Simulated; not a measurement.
# Pb2V2O6, r2SCAN +U: a self-consistent calculation at fixed positions

Program: an electronic-structure code (development build), plane waves with its own PAW datasets. The cell matches entry 4004041 of the Crystallography Open Database, at 1.047 times its volume per atom.

## Input

Lengths are in Å, energies in eV and positions fractional. Keys for the starting density, mixing and convergence are left out.

```yaml
crystal:
  lattice:
    - [3.86244618, 0.0, 4.72221415]
    - [0.0, 3.86244618, 0.0]
    - [3.86244618, 0.0, -4.72221415]
  atoms:
    - { symbol: Pb, position: [0.0, 0.0, 0.0] }
    - { symbol: Pb, position: [0.5, 0.0, 0.5] }
    - { symbol: V, position: [0.03385, 0.5, 0.46615] }
    - { symbol: V, position: [0.53385, 0.5, 0.96615] }
    - { symbol: O, position: [0.35435, 0.5, 0.14565] }
    - { symbol: O, position: [0.85435, 0.5, 0.64565] }
    - { symbol: O, position: [0.09595, 0.0, 0.40405] }
    - { symbol: O, position: [0.59595, 0.0, 0.90405] }
    - { symbol: O, position: [0.34595, 0.5, 0.65405] }
    - { symbol: O, position: [0.84595, 0.5, 0.15405] }
kpoints:
  mp_grid: { grid: [3, 5, 3], shift: [0.0, 0.5, 0.0] }
magnetization:
  spin_polarized: true
scf:
  occupations: { method: fermi_dirac }
hamiltonian:
  pseudopotentials: { kind: paw }
  xc: r2scan
  hubbard:
    projectors: all-electron-ortho-atomic
    sites: [{ species: V, l: d, u_eff: 3.05 }]
basis:
  ecutwfc: 500
```

## Result

- Free energy: -33087.8604 eV per cell, -3308.7860 eV per atom (its zero depends on the PAW datasets)
- Energy extrapolated to zero smearing: -33087.8604 eV per cell
- Valence electrons: 90
- k-points at the start of the run: 23 (the crystal's symmetry wasn't imposed)
- Spin: collinear
- Total spin moment of the cell: about 0.0 μB

Electrons near each atom are the smooth valence density's integral over a sphere (radii in Å: Pb 1.40, V 1.40, O 0.95). The spheres may overlap, only waves up to 11 Å⁻¹ are summed, and the values aren't ionic charges. The spin moments are the program's own, from other spheres that don't overlap.

| Atom | Electrons | Spin moment, μB |
|---|---|---|
| Pb 1 | 11.87 | 0.00 |
| Pb 2 | 11.87 | 0.00 |
| V 3 | 13.04 | -0.80 |
| V 4 | 13.04 | 0.80 |
| O 5 | 5.69 | -0.12 |
| O 6 | 5.69 | 0.12 |
| O 7 | 5.72 | 0.01 |
| O 8 | 5.72 | -0.01 |
| O 9 | 5.72 | 0.00 |
| O 10 | 5.72 | 0.00 |

Long-wave Fourier components of the smooth valence density, as its integral over the cell times exp(-iG·r), in electrons:

| h k l | d, Å | Re | Im |
|---|---|---|---|
| 1 0 -1 | 4.722 | -3.12 | 18.2 |
| 0 1 0 | 3.862 | -10.5 | 0.00 |
| 1 0 1 | 3.862 | -10.5 | 0.00 |
| 0 0 2 | 2.990 | 27.5 | -1.94 |
| 1 1 -1 | 2.990 | 27.5 | 1.94 |
| 1 -1 -1 | 2.990 | 27.5 | 1.94 |
| 2 0 0 | 2.990 | 27.5 | 1.94 |
| 1 1 1 | 2.731 | 20.1 | 0.00 |
| 1 -1 1 | 2.731 | 20.1 | 0.00 |
| 0 1 2 | 2.364 | 6.15 | 15.7 |
| 0 1 -2 | 2.364 | 6.15 | -15.7 |
| 2 1 0 | 2.364 | 6.15 | -15.7 |
| 2 -1 0 | 2.364 | 6.15 | -15.7 |
| 2 0 -2 | 2.361 | 2.59 | -24.0 |

This state isn't known to be the ground state.
